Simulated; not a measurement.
# CdCl2O2H4, r2SCAN: a self-consistent calculation at fixed positions

Program: an electronic-structure code (development build), plane waves with its own PAW datasets. The cell is a crystal's, with a point defect. It was generated, and needn't be a real material. It carries a charge of -2 e.

## Input

Lengths are in Å, energies in eV and positions fractional. Keys for the starting density, mixing and convergence are left out.

```yaml
crystal:
  lattice:
    - [3.792559, 4.436547, -0.014035]
    - [3.78468, -4.429738, 0.013702]
    - [0.58292, 0.012216, -3.726193]
  atoms:
    - { symbol: Cd, position: [0.002549, 0.980194, 0.028645] }
    - { symbol: Cl, position: [0.240985, 0.254512, 0.424512] }
    - { symbol: Cl, position: [0.788744, 0.754367, 0.552349] }
    - { symbol: O, position: [0.237979, 0.7442, 0.965292] }
    - { symbol: O, position: [0.768456, 0.237192, 0.975394] }
    - { symbol: H, position: [0.415442, 0.756186, 0.864334] }
    - { symbol: H, position: [0.237697, 0.606622, 0.14744] }
    - { symbol: H, position: [0.622657, 0.228628, 0.145366] }
    - { symbol: H, position: [0.78447, 0.383438, 0.8488] }
kpoints:
  mp_grid: { grid: [3, 3, 5], shift: [0.0, 0.0, 0.5] }
magnetization:
  spin_polarized: false
scf:
  occupations: { method: cold, width: 0.0396 }
  lower_state_search: "off"
hamiltonian:
  pseudopotentials: { kind: paw }
  xc: r2scan
total_charge: -2
basis:
  ecutwfc: 500
```

## Result

- Free energy: -11625.5441 eV per cell, -1291.7271 eV per atom (its zero depends on the PAW datasets)
- Energy extrapolated to zero smearing: -11625.5440 eV per cell
- Valence electrons: 52
- k-points at the start of the run: 23
- Spin: not polarised

Electrons near each atom are the smooth valence density's integral over a sphere (radii in Å: Cd 1.40, Cl 1.28, O 0.95, H 0.66). The spheres may overlap, only waves up to 11 Å⁻¹ are summed, and the values aren't ionic charges.

| Atom | Electrons |
|---|---|
| Cd 1 | 19.17 |
| Cl 2 | 6.36 |
| Cl 3 | 6.43 |
| O 4 | 6.00 |
| O 5 | 6.09 |
| H 6 | 0.88 |
| H 7 | 0.98 |
| H 8 | 0.98 |
| H 9 | 1.19 |

Long-wave Fourier components of the smooth valence density, as the integral over the cell of the density times exp(-iG·r), in electrons:

| h k l | d, Å | Re | Im |
|---|---|---|---|
| 1 0 0 | 5.722 | 19.4 | -0.38 |
| 0 1 0 | 5.718 | 16.7 | 2.19 |
| 1 -1 0 | 4.433 | 14.1 | -1.83 |
| 1 1 0 | 3.743 | 17.6 | 3.02 |
| 0 0 1 | 3.726 | 18.1 | -1.47 |
| 1 0 1 | 3.313 | 10.2 | -2.46 |
| 0 1 1 | 3.299 | 10.3 | -0.95 |
| 0 1 -1 | 2.971 | 15.9 | 3.70 |
| 1 0 -1 | 2.961 | 15.4 | 1.83 |
| 1 1 1 | 2.872 | 29.1 | 0.56 |
| 1 -1 1 | 2.861 | -2.73 | -4.89 |
| 2 0 0 | 2.861 | -2.40 | 1.17 |
| 0 2 0 | 2.859 | -3.41 | 2.46 |
| 1 -1 -1 | 2.844 | -2.46 | 3.79 |

This state isn't known to be the ground state.
